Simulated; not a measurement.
# CuBe, r2SCAN: a self-consistent calculation at fixed positions

Program: an electronic-structure code (development build), plane waves with its own PAW datasets. The system is an isolated atom, molecule or cluster in a periodic box.

## Input

Lengths are in Å, energies in eV and positions fractional. Keys for the starting density, mixing and convergence are left out.

```yaml
crystal:
  lattice:
    - [11.32196, 0.0, 0.0]
    - [0.0, 14.524729, 0.0]
    - [0.0, 0.0, 11.142045]
  atoms:
    - { symbol: Cu, position: [0.984614, 0.134802, 0.254917] }
    - { symbol: Be, position: [0.919683, 0.938686, 0.191128] }
kpoints:
  mp_grid: { grid: [1, 1, 1], shift: [0.0, 0.0, 0.0] }
magnetization:
  spin_polarized: false
scf:
  occupations: { method: fermi_dirac }
  lower_state_search: "off"
hamiltonian:
  pseudopotentials: { kind: paw }
  xc: r2scan
basis:
  ecutwfc: 500
```

## Result

- Free energy: -6717.2615 eV per cell, -3358.6307 eV per atom (its zero depends on the PAW datasets)
- Energy extrapolated to zero smearing: -6717.1914 eV per cell
- Valence electrons: 21
- k-points at the start of the run: 1
- Spin: not polarised

Electrons near each atom are the smooth valence density's integral over a sphere (radii in Å: Cu 1.40, Be 1.31). The spheres may overlap, only waves up to 11 Å⁻¹ are summed, and the values aren't ionic charges.

| Atom | Electrons |
|---|---|
| Cu 1 | 17.94 |
| Be 2 | 1.00 |

Long-wave Fourier components of the smooth valence density, as its integral over the cell times exp(-iG·r), in electrons:

| h k l | d, Å | Re | Im |
|---|---|---|---|
| 0 1 0 | 14.525 | 14.1 | -13.4 |
| 1 0 0 | 11.322 | 20.0 | 2.65 |
| 0 0 1 | 11.142 | 0.07 | -20.2 |
| 1 1 0 | 8.930 | 14.5 | -11.2 |
| 1 -1 0 | 8.930 | 12.4 | 15.0 |
| 0 1 1 | 8.841 | -13.0 | -12.9 |
| 0 1 -1 | 8.841 | 13.3 | 14.2 |
| 1 0 1 | 7.941 | 2.41 | -19.1 |
| 1 0 -1 | 7.941 | -2.52 | 19.6 |
| 0 2 0 | 7.262 | -1.09 | -16.9 |
| 1 1 1 | 6.968 | -11.2 | -13.2 |
| 1 1 -1 | 6.968 | 11.1 | 14.8 |
| 1 -1 1 | 6.968 | 14.9 | -12.3 |
| 1 -1 -1 | 6.968 | -14.5 | 11.5 |

This state isn't known to be the ground state.
